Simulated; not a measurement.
# Ti2Te2, LDA +U: a self-consistent calculation at fixed positions

Program: an electronic-structure code (development build), plane waves with its own PAW datasets. The cell is a known structure type with other elements put in, at an estimated volume. It was generated, and needn't be a real material.

## Input

Lengths are in Å, energies in eV and positions fractional. Keys for the starting density, mixing and convergence are left out.

```yaml
crystal:
  lattice:
    - [3.21702914, 3.21702914, 0.0]
    - [-3.21702914, 3.21702914, 0.0]
    - [0.0, 0.0, 6.43405829]
  atoms:
    - { symbol: Ti, position: [0.0, 0.0, 0.0], spin: 2.0 }
    - { symbol: Ti, position: [0.5, 0.5, 0.5], spin: 2.0 }
    - { symbol: Te, position: [0.5, 0.0, 0.25] }
    - { symbol: Te, position: [0.0, 0.5, 0.75] }
kpoints:
  mp_grid: { grid: [4, 4, 3], shift: [0.0, 0.0, 0.0] }
magnetization:
  spin_polarized: true
scf:
  occupations: { method: fermi_dirac }
hamiltonian:
  pseudopotentials: { kind: paw }
  xc: lda
  hubbard:
    projectors: all-electron-ortho-atomic
    sites: [{ species: Ti, l: d, u_eff: 5.31 }]
basis:
  ecutwfc: 420
```

## Result

- Free energy: -18550.1371 eV per cell, -4637.5343 eV per atom (its zero depends on the PAW datasets)
- Energy extrapolated to zero smearing: -18550.1371 eV per cell
- Valence electrons: 56
- k-points at the start of the run: 12
- Spin: collinear
- Total spin moment of the cell: about 4.0 μB

Electrons near each atom are the smooth valence density's integral over a sphere (radii in Å: Ti 1.40, Te 1.40). The spheres may overlap, only waves up to 11 Å⁻¹ are summed, and the values aren't ionic charges. The spin moments are the program's own, from other spheres that don't overlap.

| Atom | Electrons | Spin moment, μB |
|---|---|---|
| Ti 1 | 10.65 | 1.67 |
| Ti 2 | 10.65 | 1.67 |
| Te 3 | 14.36 | -0.03 |
| Te 4 | 14.36 | -0.03 |

Long-wave Fourier components of the smooth valence density, as its integral over the cell times exp(-iG·r), in electrons:

| h k l | d, Å | Re | Im |
|---|---|---|---|
| 0 1 1 | 3.715 | 16.7 | -22.4 |
| 0 1 -1 | 3.715 | 16.7 | 22.4 |
| 1 0 1 | 3.715 | 16.7 | 22.4 |
| 1 0 -1 | 3.715 | 16.7 | -22.4 |
| 0 0 2 | 3.217 | -4.60 | 0.00 |
| 1 1 0 | 3.217 | -4.61 | 0.00 |
| 1 -1 0 | 3.217 | -4.61 | 0.00 |
| 1 1 2 | 2.275 | 25.4 | 0.00 |
| 1 1 -2 | 2.275 | 25.4 | 0.00 |
| 1 -1 2 | 2.275 | 25.4 | 0.00 |
| 1 -1 -2 | 2.275 | 25.4 | 0.00 |
| 0 2 0 | 2.275 | 25.4 | 0.00 |
| 2 0 0 | 2.275 | 25.4 | 0.00 |
| 0 1 3 | 1.940 | 9.45 | 11.3 |

This state isn't known to be the ground state.
